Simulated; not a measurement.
# SC2O2NH7, r2SCAN: a self-consistent calculation at fixed positions

Program: an electronic-structure code (development build), plane waves with its own PAW datasets. The system is an isolated atom, molecule or cluster in a periodic box.

## Input

Lengths are in Å, energies in eV and positions fractional. Keys for the starting density, mixing and convergence are left out.

```yaml
crystal:
  lattice:
    - [15.993679, 0.0, 0.0]
    - [0.0, 14.123731, 0.0]
    - [0.0, 0.0, 15.049674]
  atoms:
    - { symbol: S, position: [0.425236193, 0.578034126, 0.520168593] }
    - { symbol: C, position: [0.502812974, 0.483098337, 0.50988654] }
    - { symbol: O, position: [0.361184042, 0.518124551, 0.596718328] }
    - { symbol: "N", position: [0.542551581, 0.461072546, 0.59931192] }
    - { symbol: C, position: [0.583204248, 0.517423246, 0.448405445] }
    - { symbol: O, position: [0.476199339, 0.409302586, 0.467088125] }
    - { symbol: H, position: [0.363958951, 0.447205687, 0.56919178] }
    - { symbol: H, position: [0.594974666, 0.40900395, 0.592230802] }
    - { symbol: H, position: [0.573209251, 0.518827116, 0.616160349] }
    - { symbol: H, position: [0.614502703, 0.59099605, 0.47531367] }
    - { symbol: H, position: [0.638815958, 0.474438099, 0.449258502] }
    - { symbol: H, position: [0.564361258, 0.53267467, 0.383839651] }
    - { symbol: H, position: [0.461204808, 0.419738906, 0.403422771] }
kpoints:
  mp_grid: { grid: [1, 1, 1], shift: [0.0, 0.0, 0.0] }
magnetization:
  spin_polarized: false
scf:
  occupations: { method: fermi_dirac }
  lower_state_search: "off"
hamiltonian:
  pseudopotentials: { kind: paw }
  xc: r2scan
basis:
  ecutwfc: 500
```

## Result

- Free energy: -3039.8301 eV per cell, -233.8331 eV per atom (its zero depends on the PAW datasets)
- Energy extrapolated to zero smearing: -3039.8301 eV per cell
- Valence electrons: 38
- k-points at the start of the run: 1
- Spin: not polarised

Electrons near each atom are the smooth valence density's integral over a sphere (radii in Å: S 1.32, C 1.06, O 0.95, N 1.02, H 0.66). The spheres may overlap, only waves up to 11 Å⁻¹ are summed, and the values aren't ionic charges.

| Atom | Electrons |
|---|---|
| S 1 | 5.66 |
| C 2 | 4.90 |
| O 3 | 5.72 |
| N 4 | 5.35 |
| C 5 | 4.46 |
| O 6 | 6.12 |
| H 7 | 0.80 |
| H 8 | 0.80 |
| H 9 | 1.03 |
| H 10 | 0.74 |
| H 11 | 0.89 |
| H 12 | 0.95 |
| H 13 | 0.96 |

Long-wave Fourier components of the smooth valence density, as its integral over the cell times exp(-iG·r), in electrons:

| h k l | d, Å | Re | Im |
|---|---|---|---|
| 1 0 0 | 15.994 | -32.5 | -3.08 |
| 0 0 1 | 15.050 | -33.8 | 4.89 |
| 0 1 0 | 14.124 | -34.7 | -1.51 |
| 1 0 1 | 10.960 | 31.9 | -0.84 |
| 1 0 -1 | 10.960 | 26.2 | 6.23 |
| 1 1 0 | 10.587 | 30.6 | 4.71 |
| 1 -1 0 | 10.587 | 28.6 | 0.72 |
| 0 1 1 | 10.299 | 30.6 | -3.47 |
| 0 1 -1 | 10.299 | 31.1 | 6.10 |
| 1 1 1 | 8.659 | -29.9 | 0.32 |
| 1 1 -1 | 8.659 | -24.6 | -8.50 |
| 1 -1 1 | 8.659 | -28.6 | 1.97 |
| 1 -1 -1 | 8.659 | -22.6 | -3.13 |
| 2 0 0 | 7.997 | 19.5 | 3.21 |

This state isn't known to be the ground state.
